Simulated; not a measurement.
# S4Cu2GeHg, a composed functional: a self-consistent calculation at fixed positions

Program: an electronic-structure code (development build), plane waves with its own PAW datasets. The cell is a crystal's, with a point defect. It was generated, and needn't be a real material.

## Input

Lengths are in Å, energies in eV and positions fractional. Keys for the starting density, mixing and convergence are left out.

```yaml
crystal:
  lattice:
    - [0.216126, 5.201332, 0.009393]
    - [5.357949, 0.216126, 0.09074]
    - [2.699872, 2.699706, -5.076552]
  atoms:
    - { symbol: S, position: [0.319766, 0.324748, 0.787795] }
    - { symbol: Cu, position: [0.63984, 0.168373, 0.262951] }
    - { symbol: S, position: [0.806808, 0.834226, 0.768365] }
    - { symbol: S, position: [0.135717, 0.683269, 0.198961] }
    - { symbol: Ge, position: [0.51104, 0.495992, 0.972062] }
    - { symbol: Hg, position: [0.018828, 0.046862, 0.031381] }
    - { symbol: S, position: [0.690039, 0.193385, 0.567595] }
    - { symbol: Cu, position: [0.290488, 0.812599, 0.427592] }
kpoints:
  mp_grid: { grid: [4, 4, 4], shift: [0.5, 0.5, 0.5] }
magnetization:
  spin_polarized: false
scf:
  occupations: { method: fermi_dirac }
  lower_state_search: "off"
hamiltonian:
  pseudopotentials: { kind: paw }
  xc:
    exchange: { pbe: { weight: 1.0, kappa: 0.997, mu: 0.2494 } }
    correlation: pbesol
basis:
  ecutwfc: 420
```

## Result

- Free energy: -35128.9965 eV per cell, -4391.1246 eV per atom (its zero depends on the PAW datasets)
- Energy extrapolated to zero smearing: -35128.9477 eV per cell
- Valence electrons: 96
- k-points at the start of the run: 32
- Spin: not polarised

Electrons near each atom are the smooth valence density's integral over a sphere (radii in Å: S 1.32, Cu 1.40, Ge 1.40, Hg 1.40). The spheres may overlap, only waves up to 11 Å⁻¹ are summed, and the values aren't ionic charges.

| Atom | Electrons |
|---|---|
| S 1 | 6.83 |
| Cu 2 | 19.43 |
| S 3 | 5.81 |
| S 4 | 6.10 |
| Ge 5 | 13.57 |
| Hg 6 | 20.06 |
| S 7 | 5.79 |
| Cu 8 | 18.46 |

Long-wave Fourier components of the smooth valence density, as its integral over the cell times exp(-iG·r), in electrons:

| h k l | d, Å | Re | Im |
|---|---|---|---|
| 0 0 1 | 5.124 | 10.3 | -19.7 |
| 0 1 0 | 4.804 | 18.5 | -4.30 |
| 0 1 1 | 4.673 | -8.18 | -26.9 |
| 1 0 0 | 4.632 | -9.67 | -3.55 |
| 1 0 1 | 4.626 | 11.3 | 11.4 |
| 1 1 1 | 3.884 | 15.6 | -15.8 |
| 1 -1 0 | 3.579 | -6.52 | -3.82 |
| 1 1 0 | 3.134 | 38.4 | 8.13 |
| 1 1 2 | 3.058 | 29.8 | -23.2 |
| 1 -1 1 | 2.964 | 33.7 | 29.3 |
| 0 1 -1 | 2.923 | -0.49 | -0.18 |
| 1 -1 -1 | 2.905 | 41.2 | -22.7 |
| 1 0 -1 | 2.855 | 5.62 | 3.25 |
| 1 0 2 | 2.851 | 16.5 | -29.8 |

This state isn't known to be the ground state.
